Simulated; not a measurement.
# FeCr, PBE: a self-consistent calculation at fixed positions

Program: an electronic-structure code (development build), plane waves with its own PAW datasets. The cell is a known structure type with other elements put in, at an estimated volume, with no exact symmetry. It was generated, and needn't be a real material.

## Input

Lengths are in Å, energies in eV and positions fractional. Keys for the starting density, mixing and convergence are left out.

```yaml
crystal:
  lattice:
    - [2.60612656, -0.1096805, 0.07912568]
    - [-1.35927481, 2.33497916, -0.07673841]
    - [0.16255523, -0.07941762, 4.42302165]
  atoms:
    - { symbol: Fe, position: [0.361860822, 0.710717175, 0.26552682], spin: 3.96, spin_axis: [0.0, 0.0, 1.0] }
    - { symbol: Cr, position: [0.684885762, 0.362119051, 0.736420786], spin: 2.97, spin_axis: [1.0, 0.0, 0.0] }
kpoints:
  mp_grid: { grid: [8, 8, 4], shift: [0.0, 0.0, 0.5] }
magnetization:
  noncollinear: true
  spin_orbit: false
scf:
  occupations: { method: fermi_dirac }
hamiltonian:
  pseudopotentials: { kind: paw }
  xc: pbe
basis:
  ecutwfc: 420
```

## Result

The moments were held by a constraint that the input above leaves out: spin_locking {"lock_directions": true}.

- Free energy: -7857.4571 eV per cell, -3928.7285 eV per atom (its zero depends on the PAW datasets)
- Energy extrapolated to zero smearing: -7857.4002 eV per cell
- Valence electrons: 30
- k-points at the start of the run: 128
- Spin: spinor wavefunctions
- Total spin moment of the cell: about (0.0, 0.0, 2.0) μB

Electrons near each atom are the smooth valence density's integral over a sphere (radii in Å: Fe 1.40, Cr 1.40). The spheres may overlap, only waves up to 11 Å⁻¹ are summed, and the values aren't ionic charges. The spin moments are the program's own, under a smooth weight round each atom that overlaps its neighbours', so an atom can show some of a neighbour's spin and they needn't add up to the total.

| Atom | Electrons | Spin moment (x, y, z), μB |
|---|---|---|
| Fe 1 | 15.75 | 0.00, 0.00, 1.93 |
| Cr 2 | 13.55 | 0.00, 0.00, 0.00 |

Long-wave Fourier components of the smooth valence density, as its integral over the cell times exp(-iG·r), in electrons:

| h k l | d, Å | Re | Im |
|---|---|---|---|
| 0 0 1 | 4.415 | -2.30 | -2.06 |
| 1 -1 0 | 2.322 | -8.92 | 0.94 |
| 0 1 0 | 2.275 | -7.11 | 3.42 |
| 0 0 2 | 2.207 | -16.1 | 0.54 |
| 1 0 0 | 2.196 | -8.72 | -0.35 |
| 1 -1 1 | 2.121 | 14.1 | 1.89 |
| 0 1 -1 | 2.048 | -12.7 | 1.87 |
| 1 0 1 | 1.998 | -11.5 | 2.89 |
| 0 1 1 | 1.997 | 13.5 | -2.54 |
| 1 -1 -1 | 1.995 | -11.8 | -2.11 |
| 1 0 -1 | 1.935 | 12.6 | -2.59 |
| 1 -1 2 | 1.663 | 4.29 | -1.18 |
| 0 1 -2 | 1.609 | 6.64 | -2.71 |
| 1 0 2 | 1.589 | 7.71 | -0.09 |
